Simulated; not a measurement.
# Cu2F4, PBE +U: a self-consistent calculation at fixed positions

Program: an electronic-structure code (development build), plane waves with its own PAW datasets. The cell is a known structure type with other elements put in, at an estimated volume. It was generated, and needn't be a real material.

## Input

Lengths are in Å, energies in eV and positions fractional. Keys for the starting density, mixing and convergence are left out.

```yaml
crystal:
  lattice:
    - [4.71774617, 0.0, 0.0]
    - [0.0, 4.71774617, 0.0]
    - [0.0, 0.0, 3.10121835]
  atoms:
    - { symbol: Cu, position: [0.0, 0.0, 0.0], spin: 1.0 }
    - { symbol: Cu, position: [0.5, 0.5, 0.5], spin: -1.0 }
    - { symbol: F, position: [0.304, 0.304, 0.0] }
    - { symbol: F, position: [0.696, 0.696, 0.0] }
    - { symbol: F, position: [0.804, 0.196, 0.5] }
    - { symbol: F, position: [0.196, 0.804, 0.5] }
kpoints:
  mp_grid: { grid: [4, 4, 6], shift: [0.5, 0.5, 0.0] }
magnetization:
  spin_polarized: true
scf:
  occupations: { method: fermi_dirac }
  lower_state_search: "off"
hamiltonian:
  pseudopotentials: { kind: paw }
  xc: pbe
  hubbard:
    projectors: all-electron-ortho-atomic
    sites: [{ species: Cu, l: d, u_eff: 1.75 }]
basis:
  ecutwfc: 420
```

## Result

- Free energy: -16480.8410 eV per cell, -2746.8068 eV per atom (its zero depends on the PAW datasets)
- Energy extrapolated to zero smearing: -16480.8027 eV per cell
- Valence electrons: 66
- k-points at the start of the run: 24
- Spin: collinear
- Total spin moment of the cell: about 2.0 μB

Electrons near each atom are the smooth valence density's integral over a sphere (radii in Å: Cu 1.40, F 0.96). The spheres may overlap, only waves up to 11 Å⁻¹ are summed, and the values aren't ionic charges. The spin moments are the program's own, from other spheres that don't overlap.

| Atom | Electrons | Spin moment, μB |
|---|---|---|
| Cu 1 | 18.71 | 0.72 |
| Cu 2 | 18.71 | 0.72 |
| F 3 | 6.71 | 0.14 |
| F 4 | 6.71 | 0.14 |
| F 5 | 6.71 | 0.14 |
| F 6 | 6.71 | 0.14 |

Long-wave Fourier components of the smooth valence density, as its integral over the cell times exp(-iG·r), in electrons:

| h k l | d, Å | Re | Im |
|---|---|---|---|
| 1 1 0 | 3.336 | 32.5 | 0.00 |
| 1 -1 0 | 3.336 | 32.5 | 0.00 |
| 0 1 1 | 2.591 | 20.2 | 0.00 |
| 0 1 -1 | 2.591 | 20.2 | 0.00 |
| 1 0 1 | 2.591 | 20.2 | 0.00 |
| 1 0 -1 | 2.591 | 20.2 | 0.00 |
| 0 2 0 | 2.359 | 11.1 | 0.00 |
| 2 0 0 | 2.359 | 11.1 | 0.00 |
| 1 1 1 | 2.271 | -16.0 | 0.00 |
| 1 1 -1 | 2.271 | -16.0 | 0.00 |
| 1 -1 1 | 2.271 | 16.0 | 0.00 |
| 1 -1 -1 | 2.271 | 16.0 | 0.00 |
| 1 2 0 | 2.110 | 9.94 | 0.00 |
| 1 -2 0 | 2.110 | -9.94 | 0.00 |

This state isn't known to be the ground state.
